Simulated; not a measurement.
# Sr2Se2, PBE: a self-consistent calculation at fixed positions

Program: an electronic-structure code (development build), plane waves with its own PAW datasets. The cell is strained, with displaced atoms. It was generated, and needn't be a real material.

## Input

Lengths are in Å, energies in eV and positions fractional. Keys for the starting density, mixing and convergence are left out.

```yaml
crystal:
  lattice:
    - [-3.163745, 6.297554, 3.142451]
    - [3.154043, 0.002949, 3.12685]
    - [3.150344, 3.138752, 0.006649]
  atoms:
    - { symbol: Sr, position: [0.011507, 0.991117, 0.978367] }
    - { symbol: Sr, position: [0.503303, 0.498816, 0.979145] }
    - { symbol: Se, position: [0.245644, 0.761913, 0.477796] }
    - { symbol: Se, position: [0.761391, 0.252129, 0.500859] }
kpoints:
  mp_grid: { grid: [3, 5, 5], shift: [0.5, 0.0, 0.5] }
magnetization:
  spin_polarized: false
scf:
  occupations: { method: fermi_dirac, width: 0.0622 }
  lower_state_search: "off"
hamiltonian:
  pseudopotentials: { kind: paw }
  xc: pbe
basis:
  ecutwfc: 420
```

## Result

- Free energy: -18034.8263 eV per cell, -4508.7066 eV per atom (its zero depends on the PAW datasets)
- Energy extrapolated to zero smearing: -18034.8263 eV per cell
- Valence electrons: 52
- k-points at the start of the run: 38
- Spin: not polarised

Electrons near each atom are the smooth valence density's integral over a sphere (radii in Å: Sr 1.40, Se 1.40). The spheres may overlap, only waves up to 11 Å⁻¹ are summed, and the values aren't ionic charges.

| Atom | Electrons |
|---|---|
| Sr 1 | 8.07 |
| Sr 2 | 8.04 |
| Se 3 | 15.12 |
| Se 4 | 15.09 |

Long-wave Fourier components of the smooth valence density, as the integral over the cell of the density times exp(-iG·r), in electrons:

| h k l | d, Å | Re | Im |
|---|---|---|---|
| 1 0 0 | 7.274 | 1.48 | -0.45 |
| 0 1 1 | 3.799 | 1.01 | 0.33 |
| 1 0 1 | 3.783 | -3.03 | -0.41 |
| 0 1 0 | 3.772 | 0.78 | 0.25 |
| 2 0 0 | 3.637 | -13.2 | 0.03 |
| 1 1 1 | 3.630 | -13.2 | 1.32 |
| 1 -1 0 | 3.625 | -13.2 | -1.43 |
| 0 0 1 | 3.619 | -13.2 | -0.14 |
| 1 -1 -1 | 3.155 | 32.2 | -3.06 |
| 2 0 1 | 3.143 | 32.0 | 0.90 |
| 1 1 0 | 3.127 | 32.2 | -1.64 |
| 2 -1 0 | 2.890 | -2.83 | -0.67 |
| 2 1 1 | 2.883 | -2.95 | -0.15 |
| 1 0 -1 | 2.880 | 0.46 | -0.29 |

This state isn't known to be the ground state.
